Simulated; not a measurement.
# ZnWO6Sr2, a composed functional: a self-consistent calculation at fixed positions

Program: an electronic-structure code (development build), plane waves with its own PAW datasets. The cell is strained, with displaced atoms. It was generated, and needn't be a real material.

## Input

Lengths are in Å, energies in eV and positions fractional. Keys for the starting density, mixing and convergence are left out.

```yaml
crystal:
  lattice:
    - [0.113223, 4.106237, 4.011828]
    - [4.022214, 0.135841, 3.98921]
    - [4.064404, 4.125808, 0.093652]
  atoms:
    - { symbol: Zn, position: [0.511964, 0.495122, 0.491947] }
    - { symbol: W, position: [0.015489, 0.97977, 0.998563] }
    - { symbol: O, position: [0.726028, 0.273421, 0.279709] }
    - { symbol: O, position: [0.279587, 0.715625, 0.290222] }
    - { symbol: O, position: [0.266392, 0.717861, 0.736677] }
    - { symbol: O, position: [0.722736, 0.270283, 0.735526] }
    - { symbol: O, position: [0.297371, 0.26947, 0.718732] }
    - { symbol: O, position: [0.717879, 0.722541, 0.283183] }
    - { symbol: Sr, position: [0.266697, 0.250337, 0.228092] }
    - { symbol: Sr, position: [0.756086, 0.742045, 0.744696] }
kpoints:
  mp_grid: { grid: [4, 4, 4], shift: [0.0, 0.0, 0.0] }
magnetization:
  spin_polarized: false
scf:
  occupations: { method: fermi_dirac, width: 0.1001 }
  lower_state_search: "off"
hamiltonian:
  pseudopotentials: { kind: paw }
  xc: { exchange: r2scan, correlation: pbesol }
basis:
  ecutwfc: 500
```

## Result

- Free energy: -24285.5808 eV per cell, -2428.5581 eV per atom (its zero depends on the PAW datasets)
- Energy extrapolated to zero smearing: -24285.5402 eV per cell
- Valence electrons: 82
- k-points at the start of the run: 36
- Spin: not polarised

Electrons near each atom are the smooth valence density's integral over a sphere (radii in Å: Zn 1.40, W 1.40, O 0.95, Sr 1.40). The spheres may overlap, only waves up to 11 Å⁻¹ are summed, and the values aren't ionic charges.

| Atom | Electrons |
|---|---|
| Zn 1 | 14.66 |
| W 2 | 11.90 |
| O 3 | 5.74 |
| O 4 | 5.72 |
| O 5 | 5.71 |
| O 6 | 5.69 |
| O 7 | 5.72 |
| O 8 | 5.75 |
| Sr 9 | 8.00 |
| Sr 10 | 7.99 |

Long-wave Fourier components of the smooth valence density, as its integral over the cell times exp(-iG·r), in electrons:

| h k l | d, Å | Re | Im |
|---|---|---|---|
| 1 1 1 | 4.745 | -5.77 | 0.42 |
| 0 0 1 | 4.599 | -4.66 | -0.16 |
| 1 0 0 | 4.570 | -6.35 | -0.02 |
| 0 1 0 | 4.537 | -5.66 | 0.69 |
| 1 0 1 | 4.045 | 17.4 | -1.21 |
| 0 1 1 | 3.984 | 17.2 | 0.71 |
| 1 1 0 | 3.952 | 17.5 | 1.57 |
| 1 1 2 | 2.894 | 15.9 | 3.08 |
| 2 1 1 | 2.868 | 16.2 | -0.02 |
| 1 2 1 | 2.830 | 15.5 | 1.75 |
| 0 1 -1 | 2.787 | 15.3 | -0.51 |
| 1 -1 0 | 2.785 | 14.9 | -3.30 |
| 1 0 -1 | 2.782 | 15.2 | -2.70 |
| 2 1 2 | 2.481 | -1.25 | -0.44 |

This state isn't known to be the ground state.
